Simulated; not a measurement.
# Al3Er2Si2, PBE: a self-consistent calculation at fixed positions

Program: an electronic-structure code (development build), plane waves with its own PAW datasets. The cell matches entry 1535325 of the Crystallography Open Database, at 1.034 times its volume per atom.

## Input

Lengths are in Å, energies in eV and positions fractional. Keys for the starting density, mixing and convergence are left out.

```yaml
crystal:
  lattice:
    - [5.07852807, 2.02310906, 0.0]
    - [5.07852807, -2.02310906, 0.0]
    - [1.22485746, 0.0, -6.50229367]
  atoms:
    - { symbol: Al, position: [0.3052, 0.3052, 0.8659] }
    - { symbol: Al, position: [0.6948, 0.6948, 0.1341] }
    - { symbol: Er, position: [0.61937, 0.61937, 0.67742], spin: 3.0 }
    - { symbol: Er, position: [0.38063, 0.38063, 0.32258], spin: -3.0 }
    - { symbol: Si, position: [0.0936, 0.0936, 0.3617] }
    - { symbol: Si, position: [0.9064, 0.9064, 0.6383] }
    - { symbol: Al, position: [0.0, 0.0, 0.0] }
kpoints:
  mp_grid: { grid: [5, 5, 3], shift: [0.0, 0.0, 0.5] }
magnetization:
  spin_polarized: true
scf:
  occupations: { method: fermi_dirac }
hamiltonian:
  pseudopotentials: { kind: paw }
  xc: pbe
basis:
  ecutwfc: 420
```

## Result

- Free energy: -27062.0891 eV per cell, -3866.0127 eV per atom (its zero depends on the PAW datasets)
- Energy extrapolated to zero smearing: -27061.9489 eV per cell
- Valence electrons: 61
- k-points at the start of the run: 38 (the crystal's symmetry wasn't imposed)
- Spin: collinear
- Total spin moment of the cell: about 0.0 μB

Electrons near each atom are the smooth valence density's integral over a sphere (radii in Å: Al 1.40, Er 1.40, Si 1.40). The spheres may overlap, only waves up to 11 Å⁻¹ are summed, and the values aren't ionic charges. The spin moments are the program's own, from other spheres that don't overlap.

| Atom | Electrons | Spin moment, μB |
|---|---|---|
| Al 1 | 2.09 | 0.00 |
| Al 2 | 2.09 | 0.00 |
| Er 3 | 20.03 | 2.61 |
| Er 4 | 20.03 | -2.61 |
| Si 5 | 3.51 | 0.00 |
| Si 6 | 3.51 | 0.00 |
| Al 7 | 2.05 | 0.00 |

Long-wave Fourier components of the smooth valence density, as its integral over the cell times exp(-iG·r), in electrons:

| h k l | d, Å | Re | Im |
|---|---|---|---|
| 0 0 1 | 6.502 | -16.4 | 0.00 |
| 1 1 0 | 4.991 | 3.66 | 0.00 |
| 1 1 1 | 4.369 | 24.8 | 0.00 |
| 0 1 0 | 3.750 | -20.7 | 0.00 |
| 1 0 0 | 3.750 | -20.7 | 0.00 |
| 1 1 -1 | 3.646 | -27.6 | 0.00 |
| 0 1 1 | 3.351 | -10.3 | 0.00 |
| 1 0 1 | 3.351 | -10.3 | 0.00 |
| 0 0 2 | 3.251 | -18.5 | 0.00 |
| 0 1 -1 | 3.155 | 27.1 | 0.00 |
| 1 0 -1 | 3.155 | 27.1 | 0.00 |
| 1 1 2 | 2.989 | -22.2 | 0.00 |
| 1 2 0 | 2.570 | 16.4 | 0.00 |
| 2 1 0 | 2.570 | 16.4 | 0.00 |

This state isn't known to be the ground state. An open f shell has many self-consistent states, and a run often ends in a higher one.
